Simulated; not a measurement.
# H8Ba4Ga8, RPBE: a self-consistent calculation at fixed positions

Program: an electronic-structure code (development build), plane waves with its own PAW datasets. The cell is strained, with displaced atoms. It was generated, and needn't be a real material.

## Input

Lengths are in Å, energies in eV and positions fractional. Keys for the starting density, mixing and convergence are left out.

```yaml
crystal:
  lattice:
    - [4.408036, 0.006491, -4.770978]
    - [-4.400628, 7.645575, -0.003545]
    - [2.206112, 3.823921, 4.767718]
  atoms:
    - { symbol: H, position: [0.124424, 0.22573, 0.229845] }
    - { symbol: H, position: [0.10407, 0.723056, 0.230216] }
    - { symbol: H, position: [0.617718, 0.969932, 0.732419] }
    - { symbol: H, position: [0.610295, 0.472413, 0.72904] }
    - { symbol: H, position: [0.39136, 0.527582, 0.275569] }
    - { symbol: H, position: [0.395598, 0.031927, 0.274121] }
    - { symbol: H, position: [0.89537, 0.282229, 0.764506] }
    - { symbol: H, position: [0.887066, 0.780643, 0.75707] }
    - { symbol: Ba, position: [0.008927, 0.003685, 0.997284] }
    - { symbol: Ba, position: [0.001165, 0.491939, 0.006023] }
    - { symbol: Ba, position: [0.495326, 0.749043, 0.49988] }
    - { symbol: Ba, position: [0.495251, 0.254913, 0.500597] }
    - { symbol: Ga, position: [0.425197, 0.881371, 0.907068] }
    - { symbol: Ga, position: [0.421523, 0.383233, 0.893972] }
    - { symbol: Ga, position: [0.933631, 0.133061, 0.397828] }
    - { symbol: Ga, position: [0.950233, 0.636589, 0.405032] }
    - { symbol: Ga, position: [0.081658, 0.373412, 0.599703] }
    - { symbol: Ga, position: [0.071739, 0.866399, 0.606012] }
    - { symbol: Ga, position: [0.568768, 0.623587, 0.100868] }
    - { symbol: Ga, position: [0.570772, 0.120079, 0.104061] }
kpoints:
  mp_grid: { grid: [3, 3, 3], shift: [0.5, 0.5, 0.5] }
magnetization:
  spin_polarized: false
scf:
  occupations: { method: fermi_dirac, width: 0.0206 }
  lower_state_search: "off"
hamiltonian:
  pseudopotentials: { kind: paw }
  xc: rpbe
basis:
  ecutwfc: 420
```

## Result

- Free energy: -54280.5032 eV per cell, -2714.0252 eV per atom (its zero depends on the PAW datasets)
- Energy extrapolated to zero smearing: -54280.5022 eV per cell
- Valence electrons: 152
- k-points at the start of the run: 14
- Spin: not polarised

Electrons near each atom are the smooth valence density's integral over a sphere (radii in Å: H 0.66, Ba 1.40, Ga 1.40). The spheres may overlap, only waves up to 11 Å⁻¹ are summed, and the values aren't ionic charges.

| Atom | Electrons |
|---|---|
| H 1 | 0.69 |
| H 2 | 0.72 |
| H 3 | 0.67 |
| H 4 | 0.69 |
| H 5 | 0.70 |
| H 6 | 0.70 |
| H 7 | 0.69 |
| H 8 | 0.70 |
| Ba 9 | 7.44 |
| Ba 10 | 7.43 |
| Ba 11 | 7.45 |
| Ba 12 | 7.45 |
| Ga 13 | 12.23 |
| Ga 14 | 12.27 |
| Ga 15 | 12.23 |
| Ga 16 | 12.33 |
| Ga 17 | 12.31 |
| Ga 18 | 12.33 |
| Ga 19 | 12.23 |
| Ga 20 | 12.29 |

Long-wave Fourier components of the smooth valence density, as its integral over the cell times exp(-iG·r), in electrons:

| h k l | d, Å | Re | Im |
|---|---|---|---|
| 0 1 0 | 8.010 | -0.44 | 0.22 |
| 1 0 0 | 5.968 | 0.58 | -4.29 |
| 0 0 1 | 5.963 | -0.23 | 0.03 |
| 0 1 1 | 5.534 | 0.91 | -1.13 |
| 1 -1 0 | 5.522 | -0.29 | 1.32 |
| 1 -1 -1 | 5.157 | -0.91 | -1.29 |
| 1 0 -1 | 4.770 | -56.8 | 0.60 |
| 1 1 0 | 4.282 | 0.07 | 1.69 |
| 0 1 -1 | 4.273 | 1.34 | 0.57 |
| 0 2 0 | 4.005 | -1.18 | 0.69 |
| 1 -2 -1 | 4.002 | -0.22 | -0.74 |
| 0 2 1 | 3.825 | -26.2 | 1.63 |
| 1 0 1 | 3.822 | -22.7 | 1.21 |
| 1 -2 0 | 3.816 | -24.2 | -0.45 |

This state isn't known to be the ground state.
